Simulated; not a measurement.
# Au4Ba2Sb8, r2SCAN: a self-consistent calculation at fixed positions

Program: an electronic-structure code (development build), plane waves with its own PAW datasets. The cell is a known structure type with other elements put in, then strained and with its atoms displaced. It was generated, and needn't be a real material.

## Input

Lengths are in Å, energies in eV and positions fractional. Keys for the starting density, mixing and convergence are left out.

```yaml
crystal:
  lattice:
    - [-3.525893, 4.776914, -0.014568]
    - [3.532041, -0.031369, 11.80586]
    - [3.498642, 4.756885, -0.002769]
  atoms:
    - { symbol: Au, position: [0.272412, 0.578612, 0.970263] }
    - { symbol: Au, position: [0.922805, 0.929583, 0.273158] }
    - { symbol: Au, position: [0.70708, 0.424697, 0.02798] }
    - { symbol: Au, position: [0.080897, 0.079987, 0.70452] }
    - { symbol: Ba, position: [0.122558, 0.241124, 0.122602] }
    - { symbol: Ba, position: [0.873686, 0.749951, 0.867833] }
    - { symbol: Sb, position: [0.1097, 0.586275, 0.405956] }
    - { symbol: Sb, position: [0.449597, 0.588922, 0.512597] }
    - { symbol: Sb, position: [0.50441, 0.897027, 0.451987] }
    - { symbol: Sb, position: [0.405533, 0.899263, 0.107972] }
    - { symbol: Sb, position: [0.896212, 0.41919, 0.620994] }
    - { symbol: Sb, position: [0.566344, 0.417595, 0.45201] }
    - { symbol: Sb, position: [0.461406, 0.095587, 0.549299] }
    - { symbol: Sb, position: [0.6029, 0.093586, 0.908668] }
kpoints:
  mp_grid: { grid: [3, 2, 4], shift: [0.5, 0.0, 0.5] }
magnetization:
  spin_polarized: false
scf:
  occupations: { method: fermi_dirac }
  lower_state_search: "off"
hamiltonian:
  pseudopotentials: { kind: paw }
  xc: r2scan
basis:
  ecutwfc: 500
```

## Result

- Free energy: -116565.8856 eV per cell, -8326.1347 eV per atom (its zero depends on the PAW datasets)
- Energy extrapolated to zero smearing: -116565.8485 eV per cell
- Valence electrons: 216
- k-points at the start of the run: 12
- Spin: not polarised

Electrons near each atom are the smooth valence density's integral over a sphere (radii in Å: Au 1.40, Ba 1.40, Sb 1.40). The spheres may overlap, only waves up to 11 Å⁻¹ are summed, and the values aren't ionic charges.

| Atom | Electrons |
|---|---|
| Au 1 | 18.01 |
| Au 2 | 18.03 |
| Au 3 | 18.21 |
| Au 4 | 18.26 |
| Ba 5 | 7.28 |
| Ba 6 | 7.29 |
| Sb 7 | 14.04 |
| Sb 8 | 13.77 |
| Sb 9 | 13.78 |
| Sb 10 | 13.69 |
| Sb 11 | 13.99 |
| Sb 12 | 13.74 |
| Sb 13 | 13.90 |
| Sb 14 | 13.51 |

Long-wave Fourier components of the smooth valence density, as its integral over the cell times exp(-iG·r), in electrons:

| h k l | d, Å | Re | Im |
|---|---|---|---|
| 0 1 0 | 11.800 | -2.00 | 1.38 |
| 0 2 0 | 5.900 | 65.7 | -2.54 |
| 1 -1 0 | 5.520 | -19.0 | -0.97 |
| 1 0 0 | 5.508 | -17.2 | -1.96 |
| 0 1 1 | 5.486 | 21.0 | -1.91 |
| 0 0 1 | 5.485 | -13.0 | -2.05 |
| 1 0 1 | 4.767 | 7.08 | 8.55 |
| 1 -2 0 | 4.611 | 36.0 | 4.97 |
| 1 1 0 | 4.590 | 14.9 | -3.93 |
| 0 2 1 | 4.585 | 23.9 | 1.02 |
| 0 1 -1 | 4.582 | -19.2 | 0.01 |
| 1 -1 1 | 4.425 | -3.57 | -1.01 |
| 1 1 1 | 4.414 | 19.6 | 0.48 |
| 0 3 0 | 3.933 | -10.8 | -1.24 |

This state isn't known to be the ground state.
